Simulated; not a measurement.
# TbBi, r2SCAN: a self-consistent calculation at fixed positions

Program: an electronic-structure code (development build), plane waves with its own PAW datasets. The cell is strained, with displaced atoms. It was generated, and needn't be a real material.

## Input

Lengths are in Å, energies in eV and positions fractional. Keys for the starting density, mixing and convergence are left out.

```yaml
crystal:
  lattice:
    - [-0.041971, 3.152616, 3.176043]
    - [3.190984, -0.036447, 3.17052]
    - [3.175262, 3.13137, -0.020725]
  atoms:
    - { symbol: Tb, position: [0.019826, 0.977237, 0.964245] }
    - { symbol: Bi, position: [0.502408, 0.541515, 0.472521] }
kpoints:
  mp_grid: { grid: [5, 5, 5], shift: [0.5, 0.0, 0.5] }
magnetization:
  spin_polarized: false
scf:
  occupations: { method: methfessel_paxton, width: 0.246 }
hamiltonian:
  pseudopotentials: { kind: paw }
  xc: r2scan
basis:
  ecutwfc: 500
```

## Result

- Free energy: -22364.2741 eV per cell, -11182.1370 eV per atom (its zero depends on the PAW datasets)
- Energy extrapolated to zero smearing: -22364.2854 eV per cell
- Valence electrons: 34
- k-points at the start of the run: 63
- Spin: not polarised

Electrons near each atom are the smooth valence density's integral over a sphere (radii in Å: Tb 1.40, Bi 1.40). The spheres may overlap, only waves up to 11 Å⁻¹ are summed, and the values aren't ionic charges.

| Atom | Electrons |
|---|---|
| Tb 1 | 16.73 |
| Bi 2 | 13.11 |

Long-wave Fourier components of the smooth valence density, as its integral over the cell times exp(-iG·r), in electrons:

| h k l | d, Å | Re | Im |
|---|---|---|---|
| 1 0 0 | 3.701 | 3.44 | -1.51 |
| 0 1 0 | 3.693 | 3.73 | 4.40 |
| 0 0 1 | 3.668 | 3.36 | 1.28 |
| 1 1 1 | 3.637 | 3.21 | 4.17 |
| 0 1 1 | 3.204 | 19.8 | 3.59 |
| 1 1 0 | 3.183 | 20.2 | -2.09 |
| 1 0 1 | 3.160 | 20.2 | 2.52 |
| 1 -1 0 | 2.270 | 13.9 | -1.07 |
| 1 0 -1 | 2.268 | 13.7 | -4.07 |
| 1 2 1 | 2.249 | 13.2 | 1.47 |
| 0 1 -1 | 2.248 | 13.7 | -2.94 |
| 2 1 1 | 2.237 | 14.0 | 0.43 |
| 1 1 2 | 2.229 | 13.1 | 4.34 |
| 1 -1 -1 | 1.942 | 2.54 | -3.79 |

This state isn't known to be the ground state.
